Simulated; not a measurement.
# Sr2Mn2P2Te2, a composed functional +U: a self-consistent calculation at fixed positions

Program: an electronic-structure code (development build), plane waves with its own PAW datasets. The cell is a known structure type with other elements put in, at an estimated volume. It was generated, and needn't be a real material.

## Input

Lengths are in Å, energies in eV and positions fractional. Keys for the starting density, mixing and convergence are left out.

```yaml
crystal:
  lattice:
    - [4.472021, 0.0, 0.0]
    - [0.0, 4.472021, 0.0]
    - [0.0, 0.0, 10.169739]
  atoms:
    - { symbol: Sr, position: [0.25, 0.25, 0.33343] }
    - { symbol: Sr, position: [0.75, 0.75, 0.66657] }
    - { symbol: Mn, position: [0.25, 0.75, 0.0] }
    - { symbol: Mn, position: [0.75, 0.25, 0.0] }
    - { symbol: P, position: [0.75, 0.75, 0.1444] }
    - { symbol: P, position: [0.25, 0.25, 0.8556] }
    - { symbol: Te, position: [0.25, 0.75, 0.5] }
    - { symbol: Te, position: [0.75, 0.25, 0.5] }
kpoints:
  mp_grid: { grid: [4, 4, 2], shift: [0.0, 0.0, 0.5] }
magnetization:
  spin_polarized: false
scf:
  occupations: { method: fermi_dirac, width: 0.0151 }
  lower_state_search: "off"
hamiltonian:
  pseudopotentials: { kind: paw }
  xc: { exchange: { rpw86: 0.49, slater: 0.51 }, correlation: pbesol }
  hubbard:
    projectors: atomic
    sites: [{ species: Mn, l: d, u: 7.35, j: 0.61 }]
basis:
  ecutwfc: 420
```

## Result

- Free energy: -30020.1412 eV per cell, -3752.5177 eV per atom (its zero depends on the PAW datasets)
- Energy extrapolated to zero smearing: -30020.1349 eV per cell
- Valence electrons: 92
- k-points at the start of the run: 6
- Spin: not polarised

Electrons near each atom are the smooth valence density's integral over a sphere (radii in Å: Sr 1.40, Mn 1.40, P 1.39, Te 1.40). The spheres may overlap, only waves up to 11 Å⁻¹ are summed, and the values aren't ionic charges.

| Atom | Electrons |
|---|---|
| Sr 1 | 8.32 |
| Sr 2 | 8.32 |
| Mn 3 | 13.99 |
| Mn 4 | 13.99 |
| P 5 | 4.25 |
| P 6 | 4.25 |
| Te 7 | 14.45 |
| Te 8 | 14.45 |

Eigenvalues of the Hubbard occupation matrices (for one spin):

- Mn 3 3d: 0.12 0.12 0.76 0.97 0.99
- Mn 4 3d: 0.12 0.12 0.76 0.97 0.99

Long-wave Fourier components of the smooth valence density, as its integral over the cell times exp(-iG·r), in electrons:

| h k l | d, Å | Re | Im |
|---|---|---|---|
| 0 0 1 | 10.170 | -4.93 | 0.00 |
| 0 0 2 | 5.085 | 43.1 | 0.00 |
| 0 1 1 | 4.094 | -6.14 | 0.00 |
| 0 1 -1 | 4.094 | 6.14 | 0.00 |
| 1 0 1 | 4.094 | -6.14 | 0.00 |
| 1 0 -1 | 4.094 | 6.14 | 0.00 |
| 0 0 3 | 3.390 | 8.13 | 0.00 |
| 0 1 2 | 3.358 | 13.5 | 0.00 |
| 0 1 -2 | 3.358 | -13.5 | 0.00 |
| 1 0 2 | 3.358 | 13.5 | 0.00 |
| 1 0 -2 | 3.358 | -13.5 | 0.00 |
| 1 1 0 | 3.162 | 27.3 | 0.00 |
| 1 -1 0 | 3.162 | -27.3 | 0.00 |
| 1 1 1 | 3.020 | 4.20 | 0.00 |

A later search on this cell and these settings reached a state 300 meV per atom lower, so the state above isn't the ground state.
